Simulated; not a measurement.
# Nd2O2Cl2, r2SCAN: a self-consistent calculation at fixed positions

Program: an electronic-structure code (development build), plane waves with its own PAW datasets. The cell is strained, with displaced atoms. It was generated, and needn't be a real material.

## Input

Lengths are in Å, energies in eV and positions fractional. Keys for the starting density, mixing and convergence are left out.

```yaml
crystal:
  lattice:
    - [4.059103, 0.005086, -0.010521]
    - [0.005086, 4.050046, 0.004126]
    - [-0.017759, 0.006964, 6.841759]
  atoms:
    - { symbol: Nd, position: [0.005955, 0.497555, 0.183269] }
    - { symbol: Nd, position: [0.541649, 0.014581, 0.836871] }
    - { symbol: O, position: [0.032024, 0.984039, 0.966931] }
    - { symbol: O, position: [0.500185, 0.529739, 0.993279] }
    - { symbol: Cl, position: [0.971579, 0.550695, 0.642926] }
    - { symbol: Cl, position: [0.577335, 0.964437, 0.353071] }
kpoints:
  mp_grid: { grid: [5, 5, 3], shift: [0.0, 0.0, 0.0] }
magnetization:
  spin_polarized: false
scf:
  occupations: { method: fermi_dirac }
  lower_state_search: standard
hamiltonian:
  pseudopotentials: { kind: paw }
  xc: r2scan
basis:
  ecutwfc: 500
```

## Result

- Free energy: -18002.9948 eV per cell, -3000.4991 eV per atom (its zero depends on the PAW datasets)
- Energy extrapolated to zero smearing: -18002.6334 eV per cell
- Valence electrons: 54
- k-points at the start of the run: 38
- Spin: not polarised

Electrons near each atom are the smooth valence density's integral over a sphere (radii in Å: Nd 1.40, O 0.95, Cl 1.28). The spheres may overlap, only waves up to 11 Å⁻¹ are summed, and the values aren't ionic charges.

| Atom | Electrons |
|---|---|
| Nd 1 | 11.44 |
| Nd 2 | 11.62 |
| O 3 | 5.74 |
| O 4 | 5.73 |
| Cl 5 | 6.28 |
| Cl 6 | 6.28 |

Long-wave Fourier components of the smooth valence density, as its integral over the cell times exp(-iG·r), in electrons:

| h k l | d, Å | Re | Im |
|---|---|---|---|
| 0 0 1 | 6.842 | 14.7 | 0.72 |
| 1 0 0 | 4.059 | 0.71 | 4.09 |
| 0 1 0 | 4.050 | 0.10 | 3.18 |
| 1 0 -1 | 3.499 | -0.55 | 4.59 |
| 0 1 1 | 3.488 | 0.92 | 7.52 |
| 1 0 1 | 3.483 | -2.06 | -8.04 |
| 0 1 -1 | 3.482 | 0.77 | -8.35 |
| 0 0 2 | 3.421 | -1.16 | 3.40 |
| 1 1 0 | 2.871 | -9.68 | 2.31 |
| 1 -1 0 | 2.863 | -9.05 | 1.46 |
| 1 1 -1 | 2.649 | 7.83 | -2.53 |
| 1 -1 -1 | 2.646 | 3.59 | -1.29 |
| 1 1 1 | 2.645 | 5.58 | 0.81 |
| 1 -1 1 | 2.637 | 8.10 | 1.07 |

This state isn't known to be the ground state.
